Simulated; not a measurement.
# CrMn2Sn, LDA with spin-orbit coupling: a self-consistent calculation at fixed positions

Program: an electronic-structure code (development build), plane waves with its own PAW datasets. The cell is a known structure type with other elements put in, at an estimated volume. It was generated, and needn't be a real material.

## Input

Lengths are in Å, energies in eV and positions fractional. Keys for the starting density, mixing and convergence are left out.

```yaml
crystal:
  lattice:
    - [3.97114562, 0.0, 0.0]
    - [0.0, 3.97114562, 0.0]
    - [0.0, 0.0, 3.97114562]
  atoms:
    - { symbol: Cr, position: [0.0, 0.0, 0.0], spin: 1.85, spin_axis: [0.0, 0.0, 1.0] }
    - { symbol: Mn, position: [0.0, 0.5, 0.5], spin: 2.78, spin_axis: [0.86603, 0.0, 0.5] }
    - { symbol: Mn, position: [0.5, 0.0, 0.5], spin: 2.78, spin_axis: [0.86603, 0.0, -0.5] }
    - { symbol: Sn, position: [0.5, 0.5, 0.0] }
kpoints:
  mp_grid: { grid: [5, 5, 5], shift: [0.0, 0.0, 0.0] }
magnetization:
  noncollinear: true
  spin_orbit: true
scf:
  occupations: { method: fermi_dirac }
hamiltonian:
  pseudopotentials: { kind: paw_fr }
  xc: lda
basis:
  ecutwfc: 420
```

## Result

The moments were held by a constraint that the input above leaves out: spin_locking {"lock_directions": true}.

- Free energy: -16885.6635 eV per cell, -4221.4159 eV per atom (its zero depends on the PAW datasets)
- Energy extrapolated to zero smearing: -16885.5777 eV per cell
- Valence electrons: 58
- k-points at the start of the run: 39
- Spin: spinor wavefunctions
- Total spin moment of the cell: about (5.0, 0.0, 2.4) μB

Electrons near each atom are the smooth valence density's integral over a sphere (radii in Å: Cr 1.40, Mn 1.40, Sn 1.40). The spheres may overlap, only waves up to 11 Å⁻¹ are summed, and the values aren't ionic charges. The spin moments are the program's own, under a smooth weight round each atom that overlaps its neighbours', so an atom can show some of a neighbour's spin and they needn't add up to the total.

| Atom | Electrons | Spin moment (x, y, z), μB |
|---|---|---|
| Cr 1 | 13.28 | 0.02, 0.00, 2.15 |
| Mn 2 | 14.41 | 2.22, 0.00, 1.28 |
| Mn 3 | 14.39 | 2.36, 0.00, -1.33 |
| Sn 4 | 12.55 | -0.02, 0.00, -0.01 |

Long-wave Fourier components of the smooth valence density, as its integral over the cell times exp(-iG·r), in electrons:

| h k l | d, Å | Re | Im |
|---|---|---|---|
| 0 0 1 | 3.971 | -3.06 | 0.00 |
| 0 1 0 | 3.971 | 0.98 | 0.00 |
| 1 0 0 | 3.971 | 1.01 | 0.00 |
| 0 1 1 | 2.808 | 1.22 | 0.00 |
| 0 1 -1 | 2.808 | 1.22 | 0.00 |
| 1 0 1 | 2.808 | 1.22 | 0.00 |
| 1 0 -1 | 2.808 | 1.22 | 0.00 |
| 1 1 0 | 2.808 | -3.23 | 0.00 |
| 1 -1 0 | 2.808 | -3.23 | 0.00 |
| 1 1 1 | 2.293 | 30.7 | 0.00 |
| 1 1 -1 | 2.293 | 30.7 | 0.00 |
| 1 -1 1 | 2.293 | 30.7 | 0.00 |
| 1 -1 -1 | 2.293 | 30.7 | 0.00 |
| 0 0 2 | 1.986 | 26.5 | 0.00 |
